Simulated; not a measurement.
# DyP2Co2, PBE: a self-consistent calculation at fixed positions

Program: an electronic-structure code (development build), plane waves with its own PAW datasets. The cell is a known structure type with other elements put in, at an estimated volume. It was generated, and needn't be a real material.

## Input

Lengths are in Å, energies in eV and positions fractional. Keys for the starting density, mixing and convergence are left out.

```yaml
crystal:
  lattice:
    - [0.0, 3.95500274, 0.0]
    - [3.95500274, 0.0, 0.0]
    - [1.97750086, 1.97750086, -4.74610372]
  atoms:
    - { symbol: Dy, position: [0.0, 0.0, 0.0] }
    - { symbol: P, position: [0.375, 0.375, 0.25] }
    - { symbol: P, position: [0.625, 0.625, 0.75] }
    - { symbol: Co, position: [0.75, 0.25, 0.5] }
    - { symbol: Co, position: [0.25, 0.75, 0.5] }
kpoints:
  mp_grid: { grid: [5, 5, 4], shift: [0.5, 0.5, 0.5] }
magnetization:
  spin_polarized: true
scf:
  occupations: { method: fermi_dirac }
hamiltonian:
  pseudopotentials: { kind: paw }
  xc: pbe
basis:
  ecutwfc: 420
```

## Result

- Free energy: -22374.0238 eV per cell, -4474.8048 eV per atom (its zero depends on the PAW datasets)
- Energy extrapolated to zero smearing: -22373.9295 eV per cell
- Valence electrons: 64
- k-points at the start of the run: 50 (the crystal's symmetry wasn't imposed)
- Spin: collinear
- Total spin moment of the cell: about 6.2 μB

Electrons near each atom are the smooth valence density's integral over a sphere (radii in Å: Dy 1.40, P 1.39, Co 1.39). The spheres may overlap, only waves up to 11 Å⁻¹ are summed, and the values aren't ionic charges. The spin moments are the program's own, from other spheres that don't overlap.

| Atom | Electrons | Spin moment, μB |
|---|---|---|
| Dy 1 | 17.86 | 4.67 |
| P 2 | 4.92 | 0.00 |
| P 3 | 4.92 | 0.00 |
| Co 4 | 17.03 | 0.76 |
| Co 5 | 17.03 | 0.76 |

Long-wave Fourier components of the smooth valence density, as its integral over the cell times exp(-iG·r), in electrons:

| h k l | d, Å | Re | Im |
|---|---|---|---|
| 0 0 1 | 4.746 | -13.8 | 0.00 |
| 0 1 0 | 3.651 | 10.7 | 0.00 |
| 1 0 0 | 3.651 | 10.7 | 0.00 |
| 0 1 1 | 3.651 | 10.7 | 0.00 |
| 1 0 1 | 3.651 | 10.7 | 0.00 |
| 1 -1 0 | 2.797 | -9.46 | 0.00 |
| 1 1 1 | 2.797 | -9.46 | 0.00 |
| 0 1 -1 | 2.471 | 12.2 | 0.00 |
| 1 0 -1 | 2.471 | 12.2 | 0.00 |
| 0 1 2 | 2.471 | 12.2 | 0.00 |
| 1 0 2 | 2.471 | 12.2 | 0.00 |
| 1 1 0 | 2.409 | 32.6 | 0.00 |
| 1 -1 1 | 2.409 | 32.6 | 0.00 |
| 1 -1 -1 | 2.409 | 32.6 | 0.00 |

This state isn't known to be the ground state. An open f shell has many self-consistent states, and a run often ends in a higher one.
